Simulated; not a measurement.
# Cs2YCl6Na, PBE: a self-consistent calculation at fixed positions

Program: an electronic-structure code (development build), plane waves with its own PAW datasets. The cell is strained, with displaced atoms. It was generated, and needn't be a real material.

## Input

Lengths are in Å, energies in eV and positions fractional. Keys for the starting density, mixing and convergence are left out.

```yaml
crystal:
  lattice:
    - [-0.02716, 5.401193, 5.417558]
    - [5.360933, -0.017396, 5.407794]
    - [5.349761, 5.380257, -0.006224]
  atoms:
    - { symbol: Cs, position: [0.261855, 0.245405, 0.248098] }
    - { symbol: Cs, position: [0.74313, 0.746605, 0.76515] }
    - { symbol: "Y", position: [0.003614, 0.995951, 0.99195] }
    - { symbol: Cl, position: [0.760002, 0.241632, 0.257459] }
    - { symbol: Cl, position: [0.244394, 0.762496, 0.238614] }
    - { symbol: Cl, position: [0.237052, 0.761945, 0.759664] }
    - { symbol: Cl, position: [0.751244, 0.260875, 0.755906] }
    - { symbol: Cl, position: [0.246974, 0.258592, 0.745846] }
    - { symbol: Cl, position: [0.751116, 0.756794, 0.244363] }
    - { symbol: Na, position: [0.491404, 0.499086, 0.503526] }
kpoints:
  mp_grid: { grid: [3, 3, 3], shift: [0.0, 0.5, 0.0] }
magnetization:
  spin_polarized: false
scf:
  occupations: { method: fermi_dirac }
  lower_state_search: "off"
hamiltonian:
  pseudopotentials: { kind: paw }
  xc: pbe
basis:
  ecutwfc: 420
```

## Result

- Free energy: -23175.0886 eV per cell, -2317.5089 eV per atom (its zero depends on the PAW datasets)
- Energy extrapolated to zero smearing: -23175.0886 eV per cell
- Valence electrons: 80
- k-points at the start of the run: 14
- Spin: not polarised

Electrons near each atom are the smooth valence density's integral over a sphere (radii in Å: Cs 1.40, Y 1.40, Cl 1.28, Na 1.40). The spheres may overlap, only waves up to 11 Å⁻¹ are summed, and the values aren't ionic charges.

| Atom | Electrons |
|---|---|
| Cs 1 | 6.68 |
| Cs 2 | 6.68 |
| Y 3 | 8.81 |
| Cl 4 | 6.23 |
| Cl 5 | 6.25 |
| Cl 6 | 6.27 |
| Cl 7 | 6.24 |
| Cl 8 | 6.24 |
| Cl 9 | 6.24 |
| Na 10 | 8.29 |

Long-wave Fourier components of the smooth valence density, as its integral over the cell times exp(-iG·r), in electrons:

| h k l | d, Å | Re | Im |
|---|---|---|---|
| 1 0 0 | 6.252 | 1.16 | -0.56 |
| 0 1 0 | 6.236 | 1.45 | 0.10 |
| 0 0 1 | 6.219 | 2.13 | 0.55 |
| 1 1 1 | 6.210 | 1.51 | 0.06 |
| 1 1 0 | 5.416 | 15.3 | 0.16 |
| 1 0 1 | 5.399 | 15.4 | 0.73 |
| 0 1 1 | 5.369 | 15.4 | 0.61 |
| 2 1 1 | 3.825 | 13.1 | 0.34 |
| 0 1 -1 | 3.822 | 13.2 | 2.63 |
| 1 -1 0 | 3.821 | 13.3 | -0.85 |
| 1 0 -1 | 3.818 | 13.1 | -0.10 |
| 1 2 1 | 3.807 | 13.1 | 0.91 |
| 1 1 2 | 3.794 | 13.2 | 1.60 |
| 2 1 0 | 3.268 | 0.46 | -0.91 |

This state isn't known to be the ground state.
